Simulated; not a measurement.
# Rb2Br5Mn2, r2SCAN: a self-consistent calculation at fixed positions

Program: an electronic-structure code (development build), plane waves with its own PAW datasets. The cell is a crystal's, with a point defect. It was generated, and needn't be a real material.

## Input

Lengths are in Å, energies in eV and positions fractional. Keys for the starting density, mixing and convergence are left out.

```yaml
crystal:
  lattice:
    - [3.784097, 6.502806, 0.052502]
    - [-3.627587, 6.412445, -0.065884]
    - [0.103806, -0.006774, 6.515545]
  atoms:
    - { symbol: Rb, position: [0.314399, 0.34125, 0.736608] }
    - { symbol: Rb, position: [0.670972, 0.668217, 0.229705] }
    - { symbol: Br, position: [0.162331, 0.153814, 0.241626] }
    - { symbol: Br, position: [0.818197, 0.364934, 0.730162] }
    - { symbol: Br, position: [0.679554, 0.184719, 0.23382] }
    - { symbol: Br, position: [0.901753, 0.823522, 0.747003] }
    - { symbol: Br, position: [0.309674, 0.844395, 0.74784] }
    - { symbol: Mn, position: [0.021577, 0.984032, 0.99596] }
    - { symbol: Mn, position: [0.007531, 0.000694, 0.505712] }
kpoints:
  mp_grid: { grid: [3, 3, 3], shift: [0.0, 0.0, 0.0] }
magnetization:
  spin_polarized: false
scf:
  occupations: { method: fermi_dirac }
  lower_state_search: "off"
hamiltonian:
  pseudopotentials: { kind: paw }
  xc: r2scan
basis:
  ecutwfc: 500
```

## Result

- Free energy: -28333.5275 eV per cell, -3148.1697 eV per atom (its zero depends on the PAW datasets)
- Energy extrapolated to zero smearing: -28333.4361 eV per cell
- Valence electrons: 83
- k-points at the start of the run: 14
- Spin: not polarised

Electrons near each atom are the smooth valence density's integral over a sphere (radii in Å: Rb 1.40, Br 1.40, Mn 1.40). The spheres may overlap, only waves up to 11 Å⁻¹ are summed, and the values aren't ionic charges.

| Atom | Electrons |
|---|---|
| Rb 1 | 7.43 |
| Rb 2 | 7.43 |
| Br 3 | 6.13 |
| Br 4 | 6.08 |
| Br 5 | 6.09 |
| Br 6 | 6.22 |
| Br 7 | 6.17 |
| Mn 8 | 14.20 |
| Mn 9 | 14.13 |

Long-wave Fourier components of the smooth valence density, as its integral over the cell times exp(-iG·r), in electrons:

| h k l | d, Å | Re | Im |
|---|---|---|---|
| 0 0 1 | 6.513 | 0.29 | 6.78 |
| 1 0 0 | 6.494 | 26.4 | 0.93 |
| 1 1 0 | 6.456 | 25.6 | -6.74 |
| 0 1 0 | 6.359 | 27.3 | -3.12 |
| 1 0 1 | 4.661 | 7.98 | 4.82 |
| 0 1 -1 | 4.617 | 3.41 | 4.78 |
| 1 1 -1 | 4.591 | 7.16 | -3.57 |
| 1 1 1 | 4.579 | -7.49 | 3.14 |
| 1 0 -1 | 4.538 | -9.18 | -5.25 |
| 0 1 1 | 4.486 | -2.25 | -0.56 |
| 2 1 0 | 3.761 | 22.8 | 0.01 |
| 1 -1 0 | 3.704 | 28.9 | -6.69 |
| 1 2 0 | 3.683 | 29.6 | 0.48 |
| 2 1 1 | 3.277 | -2.95 | 4.02 |

This state isn't known to be the ground state.
